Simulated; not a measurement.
# N2TlMgGaAuLi2, PBE: a self-consistent calculation at fixed positions

Program: an electronic-structure code (development build), plane waves with its own PAW datasets. The cell is a stack of two films. It was generated, and needn't be a real material.

## Input

Lengths are in Å, energies in eV and positions fractional. Keys for the starting density, mixing and convergence are left out.

```yaml
crystal:
  lattice:
    - [4.459573, 0.074348, -0.024036]
    - [2.294174, 3.983844, 0.014669]
    - [-0.041611, 0.053347, 7.826517]
  atoms:
    - { symbol: "N", position: [0.448471, 0.178638, 0.298265] }
    - { symbol: "N", position: [0.794472, 0.50997, 0.062049] }
    - { symbol: Tl, position: [0.746876, 0.512274, 0.44227] }
    - { symbol: Mg, position: [0.049703, 0.898264, 0.196061] }
    - { symbol: Ga, position: [0.517923, 0.650459, 0.713803] }
    - { symbol: Au, position: [0.19225, 0.298023, 0.6137] }
    - { symbol: Li, position: [0.142647, 0.33618, 0.944249] }
    - { symbol: Li, position: [0.848772, 0.952837, 0.845679] }
kpoints:
  mp_grid: { grid: [5, 5, 3], shift: [0.5, 0.5, 0.5] }
magnetization:
  spin_polarized: false
scf:
  occupations: { method: fermi_dirac }
  lower_state_search: "off"
hamiltonian:
  pseudopotentials: { kind: paw }
  xc: pbe
basis:
  ecutwfc: 420
```

## Result

- Free energy: -31469.8792 eV per cell, -3933.7349 eV per atom (its zero depends on the PAW datasets)
- Energy extrapolated to zero smearing: -31469.8345 eV per cell
- Valence electrons: 71
- k-points at the start of the run: 38
- Spin: not polarised

Electrons near each atom are the smooth valence density's integral over a sphere (radii in Å: N 1.02, Tl 1.40, Mg 1.40, Ga 1.40, Au 1.40, Li 1.40). The spheres may overlap, only waves up to 11 Å⁻¹ are summed, and the values aren't ionic charges.

| Atom | Electrons |
|---|---|
| N 1 | 4.37 |
| N 2 | 4.46 |
| Tl 3 | 11.83 |
| Mg 4 | 8.63 |
| Ga 5 | 12.15 |
| Au 6 | 18.28 |
| Li 7 | 3.78 |
| Li 8 | 2.57 |

Long-wave Fourier components of the smooth valence density, as its integral over the cell times exp(-iG·r), in electrons:

| h k l | d, Å | Re | Im |
|---|---|---|---|
| 0 0 1 | 7.826 | -16.7 | 7.22 |
| 0 1 0 | 3.945 | -14.2 | -4.54 |
| 1 1 0 | 3.937 | -7.96 | -15.3 |
| 0 0 2 | 3.913 | -6.37 | -15.0 |
| 1 0 0 | 3.827 | 1.91 | -3.03 |
| 0 1 1 | 3.542 | 11.7 | -1.35 |
| 1 1 -1 | 3.521 | 1.62 | 15.1 |
| 1 1 1 | 3.513 | 17.8 | -0.27 |
| 0 1 -1 | 3.503 | 7.77 | 18.5 |
| 1 0 -1 | 3.460 | -2.06 | 12.6 |
| 1 0 1 | 3.416 | 12.0 | -4.50 |
| 0 1 2 | 2.797 | -12.4 | -7.62 |
| 1 1 -2 | 2.779 | -7.90 | -8.03 |
| 1 1 2 | 2.771 | -14.4 | -1.11 |

This state isn't known to be the ground state.
